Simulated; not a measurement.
# LuRu2Si2, PBE: a self-consistent calculation at fixed positions

Program: an electronic-structure code (development build), plane waves with its own PAW datasets. The cell matches entry 1521571 of the Crystallography Open Database, at 0.974 times its volume per atom.

## Input

Lengths are in Å, energies in eV and positions fractional. Keys for the starting density, mixing and convergence are left out.

```yaml
crystal:
  lattice:
    - [0.0, 4.094749, 0.0]
    - [4.094749, 0.0, 0.0]
    - [2.047375, 2.047375, -4.664208]
  atoms:
    - { symbol: Lu, position: [0.0, 0.0, 0.0] }
    - { symbol: Ru, position: [0.75, 0.25, 0.5] }
    - { symbol: Ru, position: [0.25, 0.75, 0.5] }
    - { symbol: Si, position: [0.278, 0.278, 0.444] }
    - { symbol: Si, position: [0.722, 0.722, 0.556] }
kpoints:
  mp_grid: { grid: [5, 5, 4], shift: [0.5, 0.5, 0.0] }
magnetization:
  spin_polarized: false
scf:
  occupations: { method: fermi_dirac, width: 0.138 }
  lower_state_search: "off"
hamiltonian:
  pseudopotentials: { kind: paw }
  xc: pbe
basis:
  ecutwfc: 420
```

## Result

- Free energy: -27756.4235 eV per cell, -5551.2847 eV per atom (its zero depends on the PAW datasets)
- Energy extrapolated to zero smearing: -27756.2997 eV per cell
- Valence electrons: 65
- k-points at the start of the run: 33
- Spin: not polarised

Electrons near each atom are the smooth valence density's integral over a sphere (radii in Å: Lu 1.40, Ru 1.40, Si 1.40). The spheres may overlap, only waves up to 11 Å⁻¹ are summed, and the values aren't ionic charges.

| Atom | Electrons |
|---|---|
| Lu 1 | 22.97 |
| Ru 2 | 16.47 |
| Ru 3 | 16.47 |
| Si 4 | 5.79 |
| Si 5 | 5.79 |

Long-wave Fourier components of the smooth valence density, as its integral over the cell times exp(-iG·r), in electrons:

| h k l | d, Å | Re | Im |
|---|---|---|---|
| 0 0 1 | 4.664 | -9.39 | 0.00 |
| 0 1 0 | 3.749 | 18.6 | 0.00 |
| 1 0 0 | 3.749 | 18.6 | 0.00 |
| 0 1 1 | 3.749 | 18.6 | 0.00 |
| 1 0 1 | 3.749 | 18.6 | 0.00 |
| 1 -1 0 | 2.895 | -0.13 | 0.00 |
| 1 1 1 | 2.895 | -0.13 | 0.00 |
| 0 1 2 | 2.476 | 15.5 | 0.00 |
| 0 1 -1 | 2.476 | 15.5 | 0.00 |
| 1 0 2 | 2.476 | 15.5 | 0.00 |
| 1 0 -1 | 2.476 | 15.5 | 0.00 |
| 1 1 0 | 2.460 | 29.8 | 0.00 |
| 1 -1 1 | 2.460 | 29.8 | 0.00 |
| 1 -1 -1 | 2.460 | 29.8 | 0.00 |

This state isn't known to be the ground state.
